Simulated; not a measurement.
# Pt3VTl4Tb4, r2SCAN: a self-consistent calculation at fixed positions

Program: an electronic-structure code (development build), plane waves with its own PAW datasets. The cell is a stack of two films. It was generated, and needn't be a real material.

## Input

Lengths are in Å, energies in eV and positions fractional. Keys for the starting density, mixing and convergence are left out.

```yaml
crystal:
  lattice:
    - [3.798156, -0.00858, -0.010916]
    - [-0.00858, 3.795671, 0.001746]
    - [-0.055859, 0.008936, 19.136595]
  atoms:
    - { symbol: Pt, position: [0.081019, 0.793728, 0.0489] }
    - { symbol: Pt, position: [0.562638, 0.291614, 0.050148] }
    - { symbol: Pt, position: [0.063992, 0.293223, 0.15288] }
    - { symbol: V, position: [0.568866, 0.793662, 0.151193] }
    - { symbol: Tl, position: [0.787715, 0.289159, 0.371263] }
    - { symbol: Tl, position: [0.783848, 0.284494, 0.56272] }
    - { symbol: Tl, position: [0.780952, 0.273588, 0.748699] }
    - { symbol: Tl, position: [0.787161, 0.284439, 0.938429] }
    - { symbol: Tb, position: [0.291468, 0.787383, 0.275463] }
    - { symbol: Tb, position: [0.28412, 0.783794, 0.470573] }
    - { symbol: Tb, position: [0.270949, 0.774738, 0.657873] }
    - { symbol: Tb, position: [0.27658, 0.768996, 0.84693] }
kpoints:
  mp_grid: { grid: [5, 5, 1], shift: [0.0, 0.5, 0.0] }
magnetization:
  spin_polarized: false
scf:
  occupations: { method: fermi_dirac }
hamiltonian:
  pseudopotentials: { kind: paw }
  xc: r2scan
basis:
  ecutwfc: 500
```

## Result

- Free energy: -126170.2774 eV per cell, -10514.1898 eV per atom (its zero depends on the PAW datasets)
- Energy extrapolated to zero smearing: -126169.9064 eV per cell
- Valence electrons: 195
- k-points at the start of the run: 13
- Spin: not polarised

Electrons near each atom are the smooth valence density's integral over a sphere (radii in Å: Pt 1.40, V 1.40, Tl 1.40, Tb 1.40). The spheres may overlap, only waves up to 11 Å⁻¹ are summed, and the values aren't ionic charges.

| Atom | Electrons |
|---|---|
| Pt 1 | 17.12 |
| Pt 2 | 17.41 |
| Pt 3 | 17.13 |
| V 4 | 12.23 |
| Tl 5 | 11.46 |
| Tl 6 | 11.49 |
| Tl 7 | 11.49 |
| Tl 8 | 11.67 |
| Tb 9 | 16.88 |
| Tb 10 | 16.81 |
| Tb 11 | 16.83 |
| Tb 12 | 16.81 |

Long-wave Fourier components of the smooth valence density, as its integral over the cell times exp(-iG·r), in electrons:

| h k l | d, Å | Re | Im |
|---|---|---|---|
| 0 0 1 | 19.136 | 21.7 | -13.5 |
| 0 0 2 | 9.568 | 8.77 | -23.4 |
| 0 0 3 | 6.379 | -4.76 | -18.1 |
| 0 0 4 | 4.784 | -8.35 | -9.84 |
| 0 0 5 | 3.827 | -12.4 | -19.0 |
| 1 0 0 | 3.798 | -0.24 | -21.8 |
| 0 1 0 | 3.796 | 1.89 | 16.1 |
| 1 0 -1 | 3.729 | 6.12 | 7.05 |
| 0 1 1 | 3.724 | -3.07 | -11.5 |
| 0 1 -1 | 3.723 | -1.62 | -9.52 |
| 1 0 1 | 3.721 | -0.20 | 6.78 |
| 1 0 -2 | 3.537 | 1.78 | 14.7 |
| 0 1 2 | 3.529 | -6.51 | -10.9 |
| 0 1 -2 | 3.527 | 1.85 | -11.5 |

This state isn't known to be the ground state.
